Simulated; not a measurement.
# Mo, r2SCAN0: a self-consistent calculation at fixed positions

Program: an electronic-structure code (development build), plane waves with its own PAW datasets. The cell matches entry 4001313 of the Crystallography Open Database, at 1.049 times its volume per atom.

## Input

Lengths are in Å, energies in eV and positions fractional. Keys for the starting density, mixing and convergence are left out.

```yaml
crystal:
  lattice:
    - [-1.59811698, 1.59811698, 1.59811698]
    - [1.59811698, -1.59811698, 1.59811698]
    - [1.59811698, 1.59811698, -1.59811698]
  atoms:
    - { symbol: Mo, position: [0.0, 0.0, 0.0], spin: 2.0 }
kpoints:
  mp_grid: { grid: [5, 5, 5], shift: [0, 0, 0] }
magnetization:
  spin_polarized: true
scf:
  occupations: { method: methfessel_paxton, width: 0.0192 }
hamiltonian:
  pseudopotentials: { kind: paw }
  xc: r2scan0
basis:
  ecutwfc: 500
```

## Result

The hybrid ran on the mesh above. Its free energy and density were then corrected to a 8×8×8 mesh, by adding the change that an r2SCAN run showed between the two meshes.

- Free energy: -4966.3346 eV per cell, -4966.3346 eV per atom (its zero depends on the PAW datasets)
- Valence electrons: 14
- Spin: collinear
- Total spin moment of the cell: about -0.1 μB

Electrons near each atom are the smooth valence density's integral over a sphere (radii in Å: Mo 1.40). The spheres may overlap, only waves up to 11 Å⁻¹ are summed, and the values aren't ionic charges. The spin moments are the program's own, from other spheres that don't overlap.

| Atom | Electrons | Spin moment, μB |
|---|---|---|
| Mo 1 | 12.70 | 0.11 |

Long-wave Fourier components of the smooth valence density, as its integral over the cell times exp(-iG·r), in electrons:

| h k l | d, Å | Re | Im |
|---|---|---|---|
| 0 0 1 | 2.260 | 5.25 | 0.00 |
| 0 1 0 | 2.260 | 5.25 | 0.00 |
| 0 1 -1 | 2.260 | 5.26 | 0.00 |
| 1 0 0 | 2.260 | 5.25 | 0.00 |
| 1 0 -1 | 2.260 | 5.26 | 0.00 |
| 1 -1 0 | 2.260 | 5.25 | 0.00 |
| 1 1 -1 | 1.598 | 2.56 | 0.00 |
| 1 -1 1 | 1.598 | 2.57 | 0.00 |
| 1 -1 -1 | 1.598 | 2.57 | 0.00 |
| 2 -1 -1 | 1.305 | 1.39 | 0.00 |
| 0 1 1 | 1.305 | 1.38 | 0.00 |
| 0 1 -2 | 1.305 | 1.39 | 0.00 |
| 0 2 -1 | 1.305 | 1.38 | 0.00 |
| 1 0 1 | 1.305 | 1.38 | 0.00 |

A later search on this cell and these settings reached a state 1.6 meV per atom lower, so the state above isn't the ground state.
